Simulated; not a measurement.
# K4F8O2Bi2, PBEsol: a self-consistent calculation at fixed positions

Program: an electronic-structure code (development build), plane waves with its own PAW datasets. The cell is a known structure type with other elements put in, at an estimated volume. It was generated, and needn't be a real material.

## Input

Lengths are in Å, energies in eV and positions fractional. Keys for the starting density, mixing and convergence are left out.

```yaml
crystal:
  lattice:
    - [6.218474, 0.0, 0.0]
    - [3.109237, -6.90357, 0.0]
    - [0.0, 0.0, -6.432462]
  atoms:
    - { symbol: K, position: [0.577, 0.846, 0.75] }
    - { symbol: K, position: [0.423, 0.154, 0.25] }
    - { symbol: F, position: [0.6585, 0.2156, 0.5424] }
    - { symbol: F, position: [0.3415, 0.7844, 0.0424] }
    - { symbol: F, position: [0.8741, 0.7844, 0.4576] }
    - { symbol: F, position: [0.1259, 0.2156, 0.9576] }
    - { symbol: F, position: [0.3415, 0.7844, 0.4576] }
    - { symbol: F, position: [0.6585, 0.2156, 0.9576] }
    - { symbol: F, position: [0.1259, 0.2156, 0.5424] }
    - { symbol: F, position: [0.8741, 0.7844, 0.0424] }
    - { symbol: O, position: [0.7719, 0.4562, 0.75] }
    - { symbol: O, position: [0.2281, 0.5438, 0.25] }
    - { symbol: K, position: [0.2521, 0.4958, 0.75] }
    - { symbol: K, position: [0.7479, 0.5042, 0.25] }
    - { symbol: Bi, position: [0.89687, 0.20626, 0.75] }
    - { symbol: Bi, position: [0.10313, 0.79374, 0.25] }
kpoints:
  mp_grid: { grid: [3, 3, 3], shift: [0.0, 0.5, 0.5] }
magnetization:
  spin_polarized: false
scf:
  occupations: { method: fermi_dirac }
  lower_state_search: "off"
hamiltonian:
  pseudopotentials: { kind: paw }
  xc: pbesol
basis:
  ecutwfc: 420
```

## Result

- Free energy: -38074.3455 eV per cell, -2379.6466 eV per atom (its zero depends on the PAW datasets)
- Energy extrapolated to zero smearing: -38074.2440 eV per cell
- Valence electrons: 134
- k-points at the start of the run: 8
- Spin: not polarised

Electrons near each atom are the smooth valence density's integral over a sphere (radii in Å: K 1.40, F 0.96, O 0.95, Bi 1.40). The spheres may overlap, only waves up to 11 Å⁻¹ are summed, and the values aren't ionic charges.

| Atom | Electrons |
|---|---|
| K 1 | 7.88 |
| K 2 | 7.88 |
| F 3 | 6.74 |
| F 4 | 6.74 |
| F 5 | 6.74 |
| F 6 | 6.74 |
| F 7 | 6.74 |
| F 8 | 6.74 |
| F 9 | 6.74 |
| F 10 | 6.74 |
| O 11 | 5.87 |
| O 12 | 5.87 |
| K 13 | 7.80 |
| K 14 | 7.80 |
| Bi 15 | 14.11 |
| Bi 16 | 14.11 |

Long-wave Fourier components of the smooth valence density, as its integral over the cell times exp(-iG·r), in electrons:

| h k l | d, Å | Re | Im |
|---|---|---|---|
| 0 1 0 | 6.904 | 0.46 | 0.00 |
| 1 0 0 | 5.670 | 11.6 | 0.00 |
| 1 1 0 | 5.670 | 11.6 | 0.00 |
| 0 1 1 | 4.706 | 26.4 | 0.00 |
| 0 1 -1 | 4.706 | -26.4 | 0.00 |
| 1 0 1 | 4.253 | -17.2 | 0.00 |
| 1 0 -1 | 4.253 | 17.2 | 0.00 |
| 1 1 1 | 4.253 | 17.2 | 0.00 |
| 1 1 -1 | 4.253 | -17.2 | 0.00 |
| 1 2 0 | 3.699 | -13.9 | 0.00 |
| 1 -1 0 | 3.699 | -13.9 | 0.00 |
| 0 2 0 | 3.452 | -41.6 | 0.00 |
| 0 0 2 | 3.216 | -8.46 | 0.00 |
| 1 2 1 | 3.207 | 29.2 | 0.00 |

This state isn't known to be the ground state.
